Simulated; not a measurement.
# Li2Pt2Ga4, r2SCAN with spin-orbit coupling: a self-consistent calculation at fixed positions

Program: an electronic-structure code (development build), plane waves with its own PAW datasets. The cell is strained, with displaced atoms. It was generated, and needn't be a real material.

## Input

Lengths are in Å, energies in eV and positions fractional. Keys for the starting density, mixing and convergence are left out.

```yaml
crystal:
  lattice:
    - [-3.100937, 0.088475, 3.053538]
    - [3.069388, 0.005149, 3.021989]
    - [-0.083326, 6.186294, 0.093624]
  atoms:
    - { symbol: Li, position: [0.020684, 0.995779, 0.991574] }
    - { symbol: Li, position: [0.505234, 0.516121, 0.487781] }
    - { symbol: Pt, position: [0.995654, 0.996428, 0.497405] }
    - { symbol: Pt, position: [0.496856, 0.511657, 0.0012] }
    - { symbol: Ga, position: [0.004116, 0.502619, 0.253195] }
    - { symbol: Ga, position: [0.504686, 0.009646, 0.761274] }
    - { symbol: Ga, position: [0.989274, 0.498972, 0.739123] }
    - { symbol: Ga, position: [0.48842, 0.998184, 0.249534] }
kpoints:
  mp_grid: { grid: [4, 4, 3], shift: [0.0, 0.0, 0.0] }
magnetization:
  noncollinear: true
  spin_orbit: true
scf:
  occupations: { method: gaussian, width: 0.014 }
hamiltonian:
  pseudopotentials: { kind: paw_fr }
  xc: r2scan
basis:
  ecutwfc: 500
```

## Result

- Free energy: -40590.3799 eV per cell, -5073.7975 eV per atom (its zero depends on the PAW datasets)
- Energy extrapolated to zero smearing: -40590.3799 eV per cell
- Valence electrons: 94
- k-points at the start of the run: 26
- Spin: spinor wavefunctions, with every site's spin moment under 0.01 μB

Electrons near each atom are the smooth valence density's integral over a sphere (radii in Å: Li 1.40, Pt 1.40, Ga 1.40). The spheres may overlap, only waves up to 11 Å⁻¹ are summed, and the values aren't ionic charges.

| Atom | Electrons |
|---|---|
| Li 1 | 2.98 |
| Li 2 | 2.99 |
| Pt 3 | 17.17 |
| Pt 4 | 17.16 |
| Ga 5 | 12.15 |
| Ga 6 | 12.13 |
| Ga 7 | 12.13 |
| Ga 8 | 12.15 |

Long-wave Fourier components of the smooth valence density, as its integral over the cell times exp(-iG·r), in electrons:

| h k l | d, Å | Re | Im |
|---|---|---|---|
| 0 0 1 | 6.183 | -0.17 | -0.50 |
| 1 0 0 | 4.349 | -0.02 | -0.14 |
| 0 1 0 | 4.307 | 0.03 | 1.22 |
| 1 0 1 | 3.627 | -24.8 | -0.84 |
| 0 1 1 | 3.539 | -18.3 | 0.58 |
| 0 1 -1 | 3.529 | -20.2 | 0.30 |
| 1 0 -1 | 3.491 | -20.4 | -1.07 |
| 0 0 2 | 3.091 | -10.6 | 1.07 |
| 1 -1 0 | 3.084 | -10.8 | -0.42 |
| 1 1 0 | 3.037 | -10.8 | -0.74 |
| 1 -1 1 | 2.790 | 0.45 | 0.26 |
| 1 1 1 | 2.759 | -0.37 | -1.11 |
| 1 -1 -1 | 2.731 | -0.31 | 0.72 |
| 1 1 -1 | 2.693 | 0.63 | -0.65 |

This state isn't known to be the ground state.
